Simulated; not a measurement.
# Ag2, revPBE: a self-consistent calculation at fixed positions

Program: an electronic-structure code (development build), plane waves with its own PAW datasets. The cell is a known structure type with other elements put in, at an estimated volume. It was generated, and needn't be a real material.

## Input

Lengths are in Å, energies in eV and positions fractional. Keys for the starting density, mixing and convergence are left out.

```yaml
crystal:
  lattice:
    - [4.62384426, 0.72580057, 1.998164]
    - [-1.60749041, 0.96556475, 2.04488064]
    - [0.05416415, -1.69521443, 1.98121262]
  atoms:
    - { symbol: Ag, position: [0.960902, 0.912741, 0.071295] }
    - { symbol: Ag, position: [0.523291, 0.519445, 0.992996] }
kpoints:
  mp_grid: { grid: [4, 7, 8], shift: [0.0, 0.0, 0.5] }
magnetization:
  spin_polarized: false
scf:
  occupations: { method: fermi_dirac, width: 0.0442 }
  lower_state_search: "off"
hamiltonian:
  pseudopotentials: { kind: paw }
  xc: revpbe
basis:
  ecutwfc: 420
```

## Result

- Free energy: -15191.3483 eV per cell, -7595.6741 eV per atom (its zero depends on the PAW datasets)
- Energy extrapolated to zero smearing: -15191.3469 eV per cell
- Valence electrons: 38
- k-points at the start of the run: 112
- Spin: not polarised

Electrons near each atom are the smooth valence density's integral over a sphere (radii in Å: Ag 1.40). The spheres may overlap, only waves up to 11 Å⁻¹ are summed, and the values aren't ionic charges.

| Atom | Electrons |
|---|---|
| Ag 1 | 18.36 |
| Ag 2 | 18.36 |

Long-wave Fourier components of the smooth valence density, as its integral over the cell times exp(-iG·r), in electrons:

| h k l | d, Å | Re | Im |
|---|---|---|---|
| 1 0 0 | 4.759 | -0.31 | 6.22 |
| 1 -1 0 | 2.543 | 21.5 | -3.54 |
| 0 1 0 | 2.521 | -1.52 | 7.03 |
| 1 0 1 | 2.423 | -0.16 | -1.02 |
| 2 0 0 | 2.380 | 18.9 | 1.88 |
| 0 0 1 | 2.351 | 19.3 | -3.95 |
| 0 1 1 | 2.182 | -0.02 | 1.67 |
| 2 -1 0 | 2.041 | 0.12 | 1.01 |
| 1 1 1 | 2.015 | 16.2 | 0.98 |
| 2 0 1 | 2.008 | 16.5 | -1.70 |
| 1 1 0 | 2.006 | 14.0 | 3.76 |
| 1 -1 -1 | 1.954 | 16.1 | 0.62 |
| 1 0 -1 | 1.891 | -1.65 | 6.41 |
| 2 1 1 | 1.642 | -0.62 | 5.60 |

This state isn't known to be the ground state.
